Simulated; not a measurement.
# Yb4Ge4Mn4, PBE: a self-consistent calculation at fixed positions

Program: an electronic-structure code (development build), plane waves with its own PAW datasets. The cell is strained, with displaced atoms. It was generated, and needn't be a real material.

## Input

Lengths are in Å, energies in eV and positions fractional. Keys for the starting density, mixing and convergence are left out.

```yaml
crystal:
  lattice:
    - [7.34249, -0.113558, -0.046366]
    - [-0.067141, 4.36426, 0.053484]
    - [-0.051139, 0.099773, 8.049832]
  atoms:
    - { symbol: Yb, position: [0.023494, 0.305046, 0.674204] }
    - { symbol: Yb, position: [0.471901, 0.706456, 0.184755] }
    - { symbol: Yb, position: [0.513243, 0.246204, 0.832404] }
    - { symbol: Yb, position: [0.998069, 0.777435, 0.295202] }
    - { symbol: Ge, position: [0.280223, 0.270692, 0.386174] }
    - { symbol: Ge, position: [0.226726, 0.790327, 0.86321] }
    - { symbol: Ge, position: [0.78395, 0.248948, 0.124008] }
    - { symbol: Ge, position: [0.740146, 0.731915, 0.628054] }
    - { symbol: Mn, position: [0.11401, 0.228767, 0.074718] }
    - { symbol: Mn, position: [0.365039, 0.766929, 0.53247] }
    - { symbol: Mn, position: [0.63778, 0.247631, 0.461328] }
    - { symbol: Mn, position: [0.854332, 0.76495, 0.939935] }
kpoints:
  mp_grid: { grid: [3, 4, 3], shift: [0.5, 0.0, 0.0] }
magnetization:
  spin_polarized: false
scf:
  occupations: { method: fermi_dirac }
  lower_state_search: "off"
hamiltonian:
  pseudopotentials: { kind: paw }
  xc: pbe
basis:
  ecutwfc: 420
```

## Result

- Free energy: -87954.7949 eV per cell, -7329.5662 eV per atom (its zero depends on the PAW datasets)
- Energy extrapolated to zero smearing: -87954.2366 eV per cell
- Valence electrons: 212
- k-points at the start of the run: 19
- Spin: not polarised

Electrons near each atom are the smooth valence density's integral over a sphere (radii in Å: Yb 1.40, Ge 1.40, Mn 1.40). The spheres may overlap, only waves up to 11 Å⁻¹ are summed, and the values aren't ionic charges.

| Atom | Electrons |
|---|---|
| Yb 1 | 22.01 |
| Yb 2 | 22.01 |
| Yb 3 | 22.00 |
| Yb 4 | 22.07 |
| Ge 5 | 13.07 |
| Ge 6 | 12.90 |
| Ge 7 | 13.02 |
| Ge 8 | 12.95 |
| Mn 9 | 14.28 |
| Mn 10 | 14.26 |
| Mn 11 | 14.19 |
| Mn 12 | 14.20 |

Long-wave Fourier components of the smooth valence density, as its integral over the cell times exp(-iG·r), in electrons:

| h k l | d, Å | Re | Im |
|---|---|---|---|
| 0 0 1 | 8.048 | 0.55 | -2.84 |
| 1 0 0 | 7.340 | 2.35 | -2.93 |
| 1 0 -1 | 5.456 | 9.32 | 5.61 |
| 1 0 1 | 5.391 | 0.51 | 2.23 |
| 0 1 0 | 4.362 | -3.58 | -0.19 |
| 0 0 2 | 4.024 | -12.2 | -3.65 |
| 0 1 1 | 3.874 | 25.2 | -0.64 |
| 1 -1 0 | 3.801 | 0.77 | -2.32 |
| 0 1 -1 | 3.796 | -14.9 | 2.76 |
| 1 1 0 | 3.700 | 5.45 | -0.87 |
| 2 0 0 | 3.670 | 25.3 | 2.20 |
| 1 0 -2 | 3.546 | -24.1 | 16.6 |
| 1 0 2 | 3.510 | 7.99 | -7.44 |
| 1 -1 -1 | 3.474 | -0.89 | 5.74 |

This state isn't known to be the ground state.
